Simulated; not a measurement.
# La2Os3Ga5, revPBE: a self-consistent calculation at fixed positions

Program: an electronic-structure code (development build), plane waves with its own PAW datasets. The cell is a known structure type with other elements put in, at an estimated volume. It was generated, and needn't be a real material.

## Input

Lengths are in Å, energies in eV and positions fractional. Keys for the starting density, mixing and convergence are left out.

```yaml
crystal:
  lattice:
    - [0.0, 4.587135, 0.0]
    - [0.728882, -2.293568, 5.985552]
    - [7.470574, -2.293568, 0.0]
  atoms:
    - { symbol: La, position: [0.0527, 0.4389, 0.2321] }
    - { symbol: La, position: [0.3817, 0.5611, 0.7679] }
    - { symbol: Os, position: [0.868, 0.8641, 0.4043] }
    - { symbol: Os, position: [0.5996, 0.1359, 0.5957] }
    - { symbol: Ga, position: [0.474, 0.065, 0.879] }
    - { symbol: Ga, position: [0.53, 0.935, 0.121] }
    - { symbol: Os, position: [0.0, 0.0, 0.0] }
    - { symbol: Ga, position: [0.733, 0.5, 0.5] }
    - { symbol: Ga, position: [0.358, 0.977, 0.313] }
    - { symbol: Ga, position: [0.068, 0.023, 0.687] }
kpoints:
  mp_grid: { grid: [4, 3, 3], shift: [0.5, 0.5, 0.0] }
magnetization:
  spin_polarized: false
scf:
  occupations: { method: fermi_dirac }
  lower_state_search: "off"
hamiltonian:
  pseudopotentials: { kind: paw }
  xc: revpbe
basis:
  ecutwfc: 420
```

## Result

- Free energy: -65625.3251 eV per cell, -6562.5325 eV per atom (its zero depends on the PAW datasets)
- Energy extrapolated to zero smearing: -65625.2567 eV per cell
- Valence electrons: 135
- k-points at the start of the run: 18
- Spin: not polarised

Electrons near each atom are the smooth valence density's integral over a sphere (radii in Å: La 1.40, Os 1.40, Ga 1.40). The spheres may overlap, only waves up to 11 Å⁻¹ are summed, and the values aren't ionic charges.

| Atom | Electrons |
|---|---|
| La 1 | 8.13 |
| La 2 | 8.13 |
| Os 3 | 15.07 |
| Os 4 | 15.07 |
| Ga 5 | 13.64 |
| Ga 6 | 13.64 |
| Os 7 | 14.96 |
| Ga 8 | 12.88 |
| Ga 9 | 13.05 |
| Ga 10 | 13.04 |

Long-wave Fourier components of the smooth valence density, as its integral over the cell times exp(-iG·r), in electrons:

| h k l | d, Å | Re | Im |
|---|---|---|---|
| 0 0 1 | 7.416 | -11.4 | 0.00 |
| 0 1 0 | 5.986 | 49.7 | 0.00 |
| 0 1 1 | 4.960 | 29.8 | 0.00 |
| 0 1 -1 | 4.405 | 0.28 | 0.00 |
| 1 0 0 | 4.163 | -7.34 | 7.71 |
| 1 -1 -1 | 4.163 | -7.34 | 7.71 |
| 1 0 -1 | 4.069 | -3.90 | -13.8 |
| 1 -1 0 | 4.069 | -3.90 | -13.8 |
| 0 0 2 | 3.708 | 5.32 | 0.00 |
| 0 1 2 | 3.338 | -8.07 | 0.00 |
| 1 0 1 | 3.309 | -0.82 | -19.1 |
| 1 -1 -2 | 3.309 | -0.82 | -19.1 |
| 1 0 -2 | 3.170 | -0.12 | 24.6 |
| 1 -1 1 | 3.170 | -0.11 | 24.6 |

This state isn't known to be the ground state.
